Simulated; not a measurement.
# I2H4O4, PBE with spin-orbit coupling: a self-consistent calculation at fixed positions

Program: an electronic-structure code (development build), plane waves with its own PAW datasets. The cell is a known structure type with other elements put in, at an estimated volume. It was generated, and needn't be a real material.

## Input

Lengths are in Å, energies in eV and positions fractional. Keys for the starting density, mixing and convergence are left out.

```yaml
crystal:
  lattice:
    - [-0.100769, 0.0, 3.797321]
    - [6.320685, 0.0, 0.0]
    - [3.109958, 5.704128, 1.898661]
  atoms:
    - { symbol: I, position: [0.84746, 0.84746, 0.30508] }
    - { symbol: I, position: [0.15254, 0.15254, 0.69492] }
    - { symbol: H, position: [0.162532, 0.675914, 0.67609] }
    - { symbol: H, position: [0.838622, 0.352004, 0.32391] }
    - { symbol: H, position: [0.832, 0.5, 0.0] }
    - { symbol: O, position: [0.489, 0.115, 0.0] }
    - { symbol: O, position: [0.2154, 0.5994, 0.5592] }
    - { symbol: O, position: [0.7746, 0.1586, 0.4408] }
    - { symbol: H, position: [0.25, 0.666, 0.0] }
    - { symbol: O, position: [0.942, 0.687, 0.0] }
kpoints:
  mp_grid: { grid: [5, 3, 3], shift: [0.5, 0.5, 0.5] }
magnetization:
  noncollinear: true
  spin_orbit: true
scf:
  occupations: { method: fermi_dirac }
hamiltonian:
  pseudopotentials: { kind: paw_fr }
  xc: pbe
basis:
  ecutwfc: 420
```

## Result

- Free energy: -17354.2780 eV per cell, -1735.4278 eV per atom (its zero depends on the PAW datasets)
- Energy extrapolated to zero smearing: -17354.2067 eV per cell
- Valence electrons: 62
- k-points at the start of the run: 23
- Spin: spinor wavefunctions, with every site's spin moment under 0.01 μB

Electrons near each atom are the smooth valence density's integral over a sphere (radii in Å: I 1.40, H 0.66, O 0.95). The spheres may overlap, only waves up to 11 Å⁻¹ are summed, and the values aren't ionic charges.

| Atom | Electrons |
|---|---|
| I 1 | 14.81 |
| I 2 | 14.80 |
| H 3 | 0.81 |
| H 4 | 0.81 |
| H 5 | 0.58 |
| O 6 | 5.30 |
| O 7 | 5.59 |
| O 8 | 5.59 |
| H 9 | 0.65 |
| O 10 | 5.61 |

Long-wave Fourier components of the smooth valence density, as its integral over the cell times exp(-iG·r), in electrons:

| h k l | d, Å | Re | Im |
|---|---|---|---|
| 0 0 1 | 5.704 | -8.10 | 0.00 |
| 0 1 0 | 5.527 | 14.9 | 0.66 |
| 0 1 1 | 5.527 | 14.9 | 0.66 |
| 1 0 0 | 3.603 | 15.6 | 1.40 |
| 1 0 1 | 3.603 | 15.6 | 1.40 |
| 1 -1 0 | 3.294 | 9.31 | -2.17 |
| 0 1 2 | 3.258 | -15.0 | 4.97 |
| 0 1 -1 | 3.258 | -15.0 | 4.97 |
| 1 1 1 | 3.217 | 6.91 | -0.41 |
| 0 2 1 | 3.159 | 19.9 | 0.87 |
| 1 -1 1 | 2.852 | -3.93 | -12.8 |
| 1 -1 -1 | 2.852 | -3.93 | -12.8 |
| 0 0 2 | 2.852 | 0.36 | 0.00 |
| 1 1 0 | 2.802 | -6.61 | 11.1 |

This state isn't known to be the ground state.
